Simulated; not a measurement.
# Sc2OsBr6, r2SCAN: a self-consistent calculation at fixed positions

Program: an electronic-structure code (development build), plane waves with its own PAW datasets. The cell is a known structure type with other elements put in, then strained and with its atoms displaced. It was generated, and needn't be a real material.

## Input

Lengths are in Å, energies in eV and positions fractional. Keys for the starting density, mixing and convergence are left out.

```yaml
crystal:
  lattice:
    - [0.080914, 4.881565, 5.040536]
    - [4.888583, 0.032746, 5.088703]
    - [4.92187, 4.963019, -0.00054]
  atoms:
    - { symbol: Sc, position: [0.247888, 0.265261, 0.268922] }
    - { symbol: Sc, position: [0.755254, 0.737976, 0.755909] }
    - { symbol: Os, position: [0.005247, 0.968227, 0.00762] }
    - { symbol: Br, position: [0.748792, 0.249473, 0.23152] }
    - { symbol: Br, position: [0.242869, 0.765981, 0.256969] }
    - { symbol: Br, position: [0.262308, 0.766024, 0.727856] }
    - { symbol: Br, position: [0.769417, 0.208898, 0.756354] }
    - { symbol: Br, position: [0.225459, 0.264622, 0.762753] }
    - { symbol: Br, position: [0.766387, 0.782665, 0.253211] }
kpoints:
  mp_grid: { grid: [3, 3, 3], shift: [0.5, 0.5, 0.0] }
magnetization:
  spin_polarized: false
scf:
  occupations: { method: gaussian, width: 0.1807 }
  lower_state_search: "off"
hamiltonian:
  pseudopotentials: { kind: paw }
  xc: r2scan
basis:
  ecutwfc: 500
```

## Result

- Free energy: -32438.6297 eV per cell, -3604.2922 eV per atom (its zero depends on the PAW datasets)
- Energy extrapolated to zero smearing: -32438.5224 eV per cell
- Valence electrons: 80
- k-points at the start of the run: 14
- Spin: not polarised

Electrons near each atom are the smooth valence density's integral over a sphere (radii in Å: Sc 1.40, Os 1.40, Br 1.40). The spheres may overlap, only waves up to 11 Å⁻¹ are summed, and the values aren't ionic charges.

| Atom | Electrons |
|---|---|
| Sc 1 | 9.11 |
| Sc 2 | 9.11 |
| Os 3 | 15.44 |
| Br 4 | 6.19 |
| Br 5 | 6.22 |
| Br 6 | 6.25 |
| Br 7 | 6.23 |
| Br 8 | 6.12 |
| Br 9 | 6.48 |

Long-wave Fourier components of the smooth valence density, as its integral over the cell times exp(-iG·r), in electrons:

| h k l | d, Å | Re | Im |
|---|---|---|---|
| 0 0 1 | 5.753 | 12.9 | -0.61 |
| 1 1 1 | 5.753 | 16.8 | 1.15 |
| 0 1 0 | 5.698 | 14.8 | 2.70 |
| 1 0 0 | 5.626 | 15.7 | -0.45 |
| 1 1 0 | 5.064 | 6.34 | 3.29 |
| 1 0 1 | 4.905 | 6.21 | 1.97 |
| 0 1 1 | 4.864 | 5.90 | 0.97 |
| 0 1 -1 | 3.541 | 16.8 | 2.17 |
| 1 2 1 | 3.525 | 16.5 | 4.79 |
| 2 1 1 | 3.506 | 17.2 | 0.78 |
| 1 1 2 | 3.495 | 16.5 | -4.22 |
| 1 0 -1 | 3.491 | 17.1 | 1.75 |
| 1 -1 0 | 3.414 | 16.6 | -0.54 |
| 1 2 0 | 3.043 | 11.7 | 3.77 |

This state isn't known to be the ground state.
